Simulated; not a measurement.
# Lu4In4Rh4, LDA +U: a self-consistent calculation at fixed positions

Program: an electronic-structure code (development build), plane waves with its own PAW datasets. The cell is a slab in vacuum. It was generated, and needn't be a real material.

## Input

Lengths are in Å, energies in eV and positions fractional. Keys for the starting density, mixing and convergence are left out.

```yaml
crystal:
  lattice:
    - [4.22474, 0.0, 0.0]
    - [0.019182, -8.737824, 0.0]
    - [0.0, 0.0, 23.01924423]
  atoms:
    - { symbol: Lu, position: [0.285357, 0.16057, 0.38541869] }
    - { symbol: Lu, position: [0.78164, 0.667582, 0.52755833] }
    - { symbol: Lu, position: [0.285102, 0.336823, 0.53623051] }
    - { symbol: Lu, position: [0.68789, 0.85236, 0.36925626] }
    - { symbol: In, position: [0.301872, 0.555369, 0.41951365] }
    - { symbol: In, position: [0.810112, 0.093109, 0.47845353] }
    - { symbol: In, position: [0.2875, 0.933376, 0.57636033] }
    - { symbol: In, position: [0.742943, 0.436445, 0.63074374] }
    - { symbol: Rh, position: [0.314026, 0.671536, 0.60846164] }
    - { symbol: Rh, position: [0.690035, 0.147896, 0.61138989] }
    - { symbol: Rh, position: [0.274688, 0.896159, 0.45868747] }
    - { symbol: Rh, position: [0.718929, 0.384168, 0.4663323] }
kpoints:
  mp_grid: { grid: [4, 2, 1], shift: [0.5, 0.0, 0.0] }
magnetization:
  spin_polarized: false
scf:
  occupations: { method: fermi_dirac }
  lower_state_search: "off"
hamiltonian:
  pseudopotentials: { kind: paw }
  xc: lda
  hubbard:
    projectors: all-electron-ortho-atomic
    sites: [{ species: Rh, l: d, u: 4.34, j: 0.42 }]
efield:
  axis: 3
  dipole_correction: true
basis:
  ecutwfc: 420
```

## Result

- Free energy: -104903.6075 eV per cell, -8741.9673 eV per atom (its zero depends on the PAW datasets)
- Energy extrapolated to zero smearing: -104903.4540 eV per cell
- Valence electrons: 220
- k-points at the start of the run: 4
- Spin: not polarised

Electrons near each atom are the smooth valence density's integral over a sphere (radii in Å: Lu 1.40, In 1.40, Rh 1.40). The spheres may overlap, only waves up to 11 Å⁻¹ are summed, and the values aren't ionic charges.

| Atom | Electrons |
|---|---|
| Lu 1 | 22.77 |
| Lu 2 | 22.83 |
| Lu 3 | 22.96 |
| Lu 4 | 22.76 |
| In 5 | 11.49 |
| In 6 | 11.65 |
| In 7 | 11.60 |
| In 8 | 11.49 |
| Rh 9 | 16.35 |
| Rh 10 | 16.18 |
| Rh 11 | 16.38 |
| Rh 12 | 16.54 |

Eigenvalues of the Hubbard occupation matrices (for one spin):

- Rh 9 4d: 0.83 0.86 0.88 0.89 0.91
- Rh 10 4d: 0.84 0.86 0.89 0.89 0.91
- Rh 11 4d: 0.81 0.85 0.88 0.89 0.90
- Rh 12 4d: 0.83 0.84 0.87 0.89 0.90

Long-wave Fourier components of the smooth valence density, as its integral over the cell times exp(-iG·r), in electrons:

| h k l | d, Å | Re | Im |
|---|---|---|---|
| 0 0 1 | 23.019 | -187 | -3.56 |
| 0 0 2 | 11.510 | 106 | 3.09 |
| 0 1 0 | 8.738 | 4.25 | -2.78 |
| 0 1 1 | 8.169 | 3.55 | -18.1 |
| 0 1 -1 | 8.169 | -3.45 | 24.8 |
| 0 0 3 | 7.673 | -20.0 | 2.08 |
| 0 1 2 | 6.960 | -12.8 | 25.2 |
| 0 1 -2 | 6.960 | -7.75 | -33.8 |
| 0 1 3 | 5.766 | 16.8 | -16.4 |
| 0 1 -3 | 5.766 | 23.3 | 25.2 |
| 0 0 4 | 5.755 | -32.8 | -8.92 |
| 0 1 4 | 4.806 | -13.9 | 0.82 |
| 0 1 -4 | 4.806 | -33.1 | -6.79 |
| 0 0 5 | 4.604 | 38.0 | 13.1 |

This state isn't known to be the ground state.
